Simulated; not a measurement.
# Os2O4, r2SCAN +U with spin-orbit coupling: a self-consistent calculation at fixed positions

Program: an electronic-structure code (development build), plane waves with its own PAW datasets. The cell is a known structure type with other elements put in, at an estimated volume. It was generated, and needn't be a real material.

## Input

Lengths are in Å, energies in eV and positions fractional. Keys for the starting density, mixing and convergence are left out.

```yaml
crystal:
  lattice:
    - [4.67191773, 0.0, 0.0]
    - [0.0, 4.67191773, 0.0]
    - [0.0, 0.0, 3.07109295]
  atoms:
    - { symbol: Os, position: [0.0, 0.0, 0.0] }
    - { symbol: Os, position: [0.5, 0.5, 0.5] }
    - { symbol: O, position: [0.304, 0.304, 0.0] }
    - { symbol: O, position: [0.696, 0.696, 0.0] }
    - { symbol: O, position: [0.804, 0.196, 0.5] }
    - { symbol: O, position: [0.196, 0.804, 0.5] }
kpoints:
  mp_grid: { grid: [4, 4, 6], shift: [0.0, 0.0, 0.0] }
magnetization:
  noncollinear: true
  spin_orbit: true
scf:
  occupations: { method: fermi_dirac }
hamiltonian:
  pseudopotentials: { kind: paw_fr }
  xc: r2scan
  hubbard:
    projectors: all-electron-ortho-atomic
    sites: [{ species: Os, l: d, u: 3.43, j: 0.49 }]
basis:
  ecutwfc: 500
```

## Result

- Free energy: -25010.8462 eV per cell, -4168.4744 eV per atom (its zero depends on the PAW datasets)
- Energy extrapolated to zero smearing: -25010.8275 eV per cell
- Valence electrons: 56
- k-points at the start of the run: 24
- Spin: spinor wavefunctions, with every site's spin moment under 0.01 μB

Electrons near each atom are the smooth valence density's integral over a sphere (radii in Å: Os 1.40, O 0.95). The spheres may overlap, only waves up to 11 Å⁻¹ are summed, and the values aren't ionic charges.

| Atom | Electrons |
|---|---|
| Os 1 | 15.23 |
| Os 2 | 15.23 |
| O 3 | 5.80 |
| O 4 | 5.80 |
| O 5 | 5.80 |
| O 6 | 5.80 |

Eigenvalues of the Hubbard occupation matrices (spin and orbital together):

- Os 1 5d: 0.35 0.35 0.37 0.37 0.39 0.39 0.92 0.92 0.98 0.98
- Os 2 5d: 0.35 0.35 0.37 0.37 0.39 0.39 0.92 0.92 0.98 0.98

Long-wave Fourier components of the smooth valence density, as its integral over the cell times exp(-iG·r), in electrons:

| h k l | d, Å | Re | Im |
|---|---|---|---|
| 1 1 0 | 3.304 | 21.5 | 0.00 |
| 1 -1 0 | 3.304 | 21.5 | 0.00 |
| 0 1 1 | 2.566 | 9.76 | 0.00 |
| 0 1 -1 | 2.566 | 9.76 | 0.00 |
| 1 0 1 | 2.566 | 9.76 | 0.00 |
| 1 0 -1 | 2.566 | 9.76 | 0.00 |
| 0 2 0 | 2.336 | 2.11 | 0.00 |
| 2 0 0 | 2.336 | 2.11 | 0.00 |
| 1 1 1 | 2.249 | -12.3 | 0.00 |
| 1 1 -1 | 2.249 | -12.3 | 0.00 |
| 1 -1 1 | 2.249 | 12.3 | 0.00 |
| 1 -1 -1 | 2.249 | 12.3 | 0.00 |
| 1 2 0 | 2.089 | 7.64 | 0.00 |
| 1 -2 0 | 2.089 | -7.64 | 0.00 |

A later search on this cell and these settings reached a state 120 meV per atom lower, so the state above isn't the ground state.
